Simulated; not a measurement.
# Br6Cs2LiEr, PBE +U: a self-consistent calculation at fixed positions

Program: an electronic-structure code (development build), plane waves with its own PAW datasets. The cell is a known structure type with other elements put in, at an estimated volume. It was generated, and needn't be a real material.

## Input

Lengths are in Å, energies in eV and positions fractional. Keys for the starting density, mixing and convergence are left out.

```yaml
crystal:
  lattice:
    - [0.0, 5.57984314, 5.57984314]
    - [5.57984314, 0.0, 5.57984314]
    - [5.57984314, 5.57984314, 0.0]
  atoms:
    - { symbol: Br, position: [0.75, 0.25, 0.25] }
    - { symbol: Br, position: [0.25, 0.75, 0.25] }
    - { symbol: Br, position: [0.25, 0.75, 0.75] }
    - { symbol: Br, position: [0.75, 0.25, 0.75] }
    - { symbol: Br, position: [0.25, 0.25, 0.75] }
    - { symbol: Br, position: [0.75, 0.75, 0.25] }
    - { symbol: Cs, position: [0.25, 0.25, 0.25] }
    - { symbol: Cs, position: [0.75, 0.75, 0.75] }
    - { symbol: Li, position: [0.5, 0.5, 0.5] }
    - { symbol: Er, position: [0.0, 0.0, 0.0] }
kpoints:
  mp_grid: { grid: [3, 3, 3], shift: [0.0, 0.0, 0.0] }
magnetization:
  spin_polarized: true
scf:
  occupations: { method: fermi_dirac }
hamiltonian:
  pseudopotentials: { kind: paw }
  xc: pbe
  hubbard:
    projectors: all-electron-ortho-atomic
    sites: [{ species: Er, l: f, u: 2.86, j: 0.51 }]
basis:
  ecutwfc: 420
```

## Result

- Free energy: -40350.8904 eV per cell, -4035.0890 eV per atom (its zero depends on the PAW datasets)
- Energy extrapolated to zero smearing: -40350.8868 eV per cell
- Valence electrons: 85
- k-points at the start of the run: 14 (the crystal's symmetry wasn't imposed)
- Spin: collinear
- Total spin moment of the cell: about 3.0 μB

Electrons near each atom are the smooth valence density's integral over a sphere (radii in Å: Br 1.40, Cs 1.40, Li 1.40, Er 1.40). The spheres may overlap, only waves up to 11 Å⁻¹ are summed, and the values aren't ionic charges. The spin moments are the program's own, from other spheres that don't overlap.

| Atom | Electrons | Spin moment, μB |
|---|---|---|
| Br 1 | 6.11 | 0.01 |
| Br 2 | 6.11 | 0.01 |
| Br 3 | 6.11 | 0.01 |
| Br 4 | 6.11 | 0.01 |
| Br 5 | 6.11 | 0.01 |
| Br 6 | 6.11 | 0.01 |
| Cs 7 | 6.68 | 0.00 |
| Cs 8 | 6.68 | 0.00 |
| Li 9 | 2.43 | 0.00 |
| Er 10 | 19.74 | 2.93 |

Eigenvalues of the Hubbard occupation matrices (spin up; spin down):

- Er 10 4f: 1.00 1.00 1.00 1.00 1.00 1.00 1.00; 0.01 0.04 0.04 1.00 1.00 1.00 1.00

Long-wave Fourier components of the smooth valence density, as its integral over the cell times exp(-iG·r), in electrons:

| h k l | d, Å | Re | Im |
|---|---|---|---|
| 0 0 1 | 6.443 | 17.0 | 0.00 |
| 0 1 0 | 6.443 | 17.0 | 0.00 |
| 1 0 0 | 6.443 | 17.0 | 0.00 |
| 1 1 1 | 6.443 | 17.0 | 0.00 |
| 0 1 1 | 5.580 | 19.6 | 0.00 |
| 1 0 1 | 5.580 | 19.6 | 0.00 |
| 1 1 0 | 5.580 | 19.6 | 0.00 |
| 0 1 -1 | 3.946 | 19.2 | 0.00 |
| 1 0 -1 | 3.946 | 19.2 | 0.00 |
| 1 1 2 | 3.946 | 19.2 | 0.00 |
| 1 2 1 | 3.946 | 19.2 | 0.00 |
| 1 -1 0 | 3.946 | 19.2 | 0.00 |
| 2 1 1 | 3.946 | 19.2 | 0.00 |
| 0 1 2 | 3.365 | 13.4 | 0.00 |

This state isn't known to be the ground state. An open f shell has many self-consistent states, and a run often ends in a higher one.
